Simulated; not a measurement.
# F2Ni2O8, r2SCAN: a self-consistent calculation at fixed positions

Program: an electronic-structure code (development build), plane waves with its own PAW datasets. The cell is a known structure type with other elements put in, at an estimated volume. It was generated, and needn't be a real material.

## Input

Lengths are in Å, energies in eV and positions fractional. Keys for the starting density, mixing and convergence are left out.

```yaml
crystal:
  lattice:
    - [0.0, 4.81392989, 0.0]
    - [4.81392989, 0.0, 0.0]
    - [2.40696495, 2.40696495, -5.52918196]
  atoms:
    - { symbol: F, position: [0.875, 0.625, 0.75] }
    - { symbol: F, position: [0.125, 0.375, 0.25] }
    - { symbol: Ni, position: [0.375, 0.125, 0.75] }
    - { symbol: Ni, position: [0.625, 0.875, 0.25] }
    - { symbol: O, position: [0.18532, 0.27827, 0.90008] }
    - { symbol: O, position: [0.77827, 0.9146, 0.40008] }
    - { symbol: O, position: [0.4146, 0.82165, 0.90008] }
    - { symbol: O, position: [0.32165, 0.68532, 0.40008] }
    - { symbol: O, position: [0.81468, 0.72173, 0.09992] }
    - { symbol: O, position: [0.22173, 0.0854, 0.59992] }
    - { symbol: O, position: [0.5854, 0.17835, 0.09992] }
    - { symbol: O, position: [0.67835, 0.31468, 0.59992] }
kpoints:
  mp_grid: { grid: [4, 4, 3], shift: [0.5, 0.5, 0.5] }
magnetization:
  spin_polarized: false
scf:
  occupations: { method: cold, width: 0.0257 }
  lower_state_search: "off"
hamiltonian:
  pseudopotentials: { kind: paw }
  xc: r2scan
basis:
  ecutwfc: 500
```

## Result

- Free energy: -17817.8784 eV per cell, -1484.8232 eV per atom (its zero depends on the PAW datasets)
- Energy extrapolated to zero smearing: -17817.8783 eV per cell
- Valence electrons: 98
- k-points at the start of the run: 24
- Spin: not polarised

Electrons near each atom are the smooth valence density's integral over a sphere (radii in Å: F 0.96, Ni 1.38, O 0.95). The spheres may overlap, only waves up to 11 Å⁻¹ are summed, and the values aren't ionic charges.

| Atom | Electrons |
|---|---|
| F 1 | 6.44 |
| F 2 | 6.44 |
| Ni 3 | 23.44 |
| Ni 4 | 23.44 |
| O 5 | 5.72 |
| O 6 | 5.72 |
| O 7 | 5.72 |
| O 8 | 5.72 |
| O 9 | 5.72 |
| O 10 | 5.72 |
| O 11 | 5.72 |
| O 12 | 5.72 |

Long-wave Fourier components of the smooth valence density, as its integral over the cell times exp(-iG·r), in electrons:

| h k l | d, Å | Re | Im |
|---|---|---|---|
| 0 1 0 | 4.414 | 20.0 | 0.00 |
| 0 1 1 | 4.414 | 20.0 | 0.00 |
| 1 0 0 | 4.414 | -20.0 | 0.00 |
| 1 0 1 | 4.414 | 20.0 | 0.00 |
| 0 1 2 | 2.927 | -19.9 | 0.00 |
| 0 1 -1 | 2.927 | -19.9 | 0.00 |
| 1 0 2 | 2.927 | 19.9 | 0.00 |
| 1 0 -1 | 2.927 | -19.9 | 0.00 |
| 1 1 0 | 2.899 | -38.5 | 0.00 |
| 1 -1 1 | 2.899 | 38.5 | 0.00 |
| 1 -1 -1 | 2.899 | -38.5 | 0.00 |
| 1 1 2 | 2.899 | 38.5 | 0.00 |
| 0 0 2 | 2.765 | -25.6 | 0.00 |
| 0 2 1 | 2.407 | 20.7 | 0.00 |

This state isn't known to be the ground state.
